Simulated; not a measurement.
# Rh2Pt, r2SCAN +U: a self-consistent calculation at fixed positions

Program: an electronic-structure code (development build), plane waves with its own PAW datasets. The cell is a known structure type with other elements put in, at an estimated volume. It was generated, and needn't be a real material.

## Input

Lengths are in Å, energies in eV and positions fractional. Keys for the starting density, mixing and convergence are left out.

```yaml
crystal:
  lattice:
    - [4.28871802, 0.0, 0.0]
    - [-2.14435851, 3.71414198, 0.0]
    - [0.0, 0.0, 2.71108222]
  atoms:
    - { symbol: Rh, position: [0.3333, 0.6667, 0.5] }
    - { symbol: Rh, position: [0.6666, 0.3333, 0.5] }
    - { symbol: Pt, position: [0.0, 0.0, 0.0] }
kpoints:
  mp_grid: { grid: [5, 5, 7], shift: [0.0, 0.0, 0.5] }
magnetization:
  spin_polarized: false
scf:
  occupations: { method: gaussian, width: 0.0101 }
  lower_state_search: "off"
hamiltonian:
  pseudopotentials: { kind: paw }
  xc: r2scan
  hubbard:
    projectors: all-electron-ortho-atomic
    sites: [{ species: Rh, l: d, u: 1.32, j: 0.63 }]
basis:
  ecutwfc: 500
```

## Result

- Free energy: -25365.6764 eV per cell, -8455.2255 eV per atom (its zero depends on the PAW datasets)
- Energy extrapolated to zero smearing: -25365.6762 eV per cell
- Valence electrons: 52
- k-points at the start of the run: 36
- Spin: not polarised

Electrons near each atom are the smooth valence density's integral over a sphere (radii in Å: Rh 1.40, Pt 1.40). The spheres may overlap, only waves up to 11 Å⁻¹ are summed, and the values aren't ionic charges.

| Atom | Electrons |
|---|---|
| Rh 1 | 16.47 |
| Rh 2 | 16.47 |
| Pt 3 | 17.09 |

Eigenvalues of the Hubbard occupation matrices (for one spin):

- Rh 1 4d: 0.77 0.77 0.78 0.88 0.88
- Rh 2 4d: 0.77 0.77 0.78 0.88 0.88

Long-wave Fourier components of the smooth valence density, as its integral over the cell times exp(-iG·r), in electrons:

| h k l | d, Å | Re | Im |
|---|---|---|---|
| 0 1 0 | 3.714 | 0.37 | 0.00 |
| 1 -1 0 | 3.714 | 0.36 | 0.00 |
| 1 0 0 | 3.714 | 0.36 | 0.00 |
| 0 0 1 | 2.711 | -9.62 | 0.00 |
| 0 1 1 | 2.190 | 15.0 | 0.00 |
| 0 1 -1 | 2.190 | 15.0 | 0.00 |
| 1 0 1 | 2.190 | 15.0 | 0.00 |
| 1 0 -1 | 2.190 | 15.0 | 0.00 |
| 1 -1 1 | 2.190 | 15.0 | 0.00 |
| 1 -1 -1 | 2.190 | 15.0 | 0.00 |
| 1 1 0 | 2.144 | 21.9 | 0.00 |
| 1 -2 0 | 2.144 | 21.9 | 0.00 |
| 2 -1 0 | 2.144 | 21.9 | 0.01 |
| 0 2 0 | 1.857 | -0.32 | 0.00 |

This state isn't known to be the ground state.
